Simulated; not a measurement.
# Tl2Na2, a composed functional: a self-consistent calculation at fixed positions

Program: an electronic-structure code (development build), plane waves with its own PAW datasets. The cell is strained, with displaced atoms. It was generated, and needn't be a real material.

## Input

Lengths are in Å, energies in eV and positions fractional. Keys for the starting density, mixing and convergence are left out.

```yaml
crystal:
  lattice:
    - [0.013185, 3.671626, 3.641271]
    - [3.658923, 7.6e-05, 3.654381]
    - [3.641169, 3.666981, 0.01783]
  atoms:
    - { symbol: Tl, position: [0.520657, 0.505975, 0.494423] }
    - { symbol: Tl, position: [0.764422, 0.754485, 0.740567] }
    - { symbol: Na, position: [0.986609, 0.98228, 0.005391] }
    - { symbol: Na, position: [0.251407, 0.273669, 0.248548] }
kpoints:
  mp_grid: { grid: [3, 3, 3], shift: [0, 0, 0] }
magnetization:
  spin_polarized: false
scf:
  occupations: { method: fermi_dirac, width: 0.0167 }
hamiltonian:
  pseudopotentials: { kind: paw }
  xc: { preset: r2scan0, exx: 0.309 }
basis:
  ecutwfc: 500
```

## Result

The hybrid ran on the mesh above. Its free energy and density were then corrected to a 4×4×4 mesh, by adding the change that an r2SCAN run showed between the two meshes.

- Free energy: -25887.8324 eV per cell, -6471.9581 eV per atom (its zero depends on the PAW datasets)
- Valence electrons: 44
- k-points at the start of the run: 14
- Spin: not polarised

Electrons near each atom are the smooth valence density's integral over a sphere (radii in Å: Tl 1.40, Na 1.40). The spheres may overlap, only waves up to 11 Å⁻¹ are summed, and the values aren't ionic charges.

| Atom | Electrons |
|---|---|
| Tl 1 | 11.34 |
| Tl 2 | 11.34 |
| Na 3 | 8.30 |
| Na 4 | 8.30 |

Long-wave Fourier components of the smooth valence density, as its integral over the cell times exp(-iG·r), in electrons:

| h k l | d, Å | Re | Im |
|---|---|---|---|
| 1 1 1 | 4.227 | -1.31 | 0.53 |
| 0 1 0 | 4.227 | -2.74 | 3.12 |
| 1 0 0 | 4.207 | -0.99 | 3.61 |
| 0 0 1 | 4.200 | -2.30 | 1.23 |
| 1 0 1 | 3.669 | -0.04 | -0.17 |
| 0 1 1 | 3.643 | 0.06 | 1.27 |
| 1 1 0 | 3.639 | -0.11 | 2.11 |
| 1 -1 0 | 2.587 | 23.9 | -0.20 |
| 1 2 1 | 2.586 | 23.3 | -1.62 |
| 2 1 1 | 2.585 | 23.3 | -1.80 |
| 1 1 2 | 2.584 | 23.7 | -0.63 |
| 0 1 -1 | 2.582 | 23.7 | -0.99 |
| 1 0 -1 | 2.564 | 23.5 | -1.16 |
| 2 1 2 | 2.211 | 0.77 | 1.05 |

This state isn't known to be the ground state.
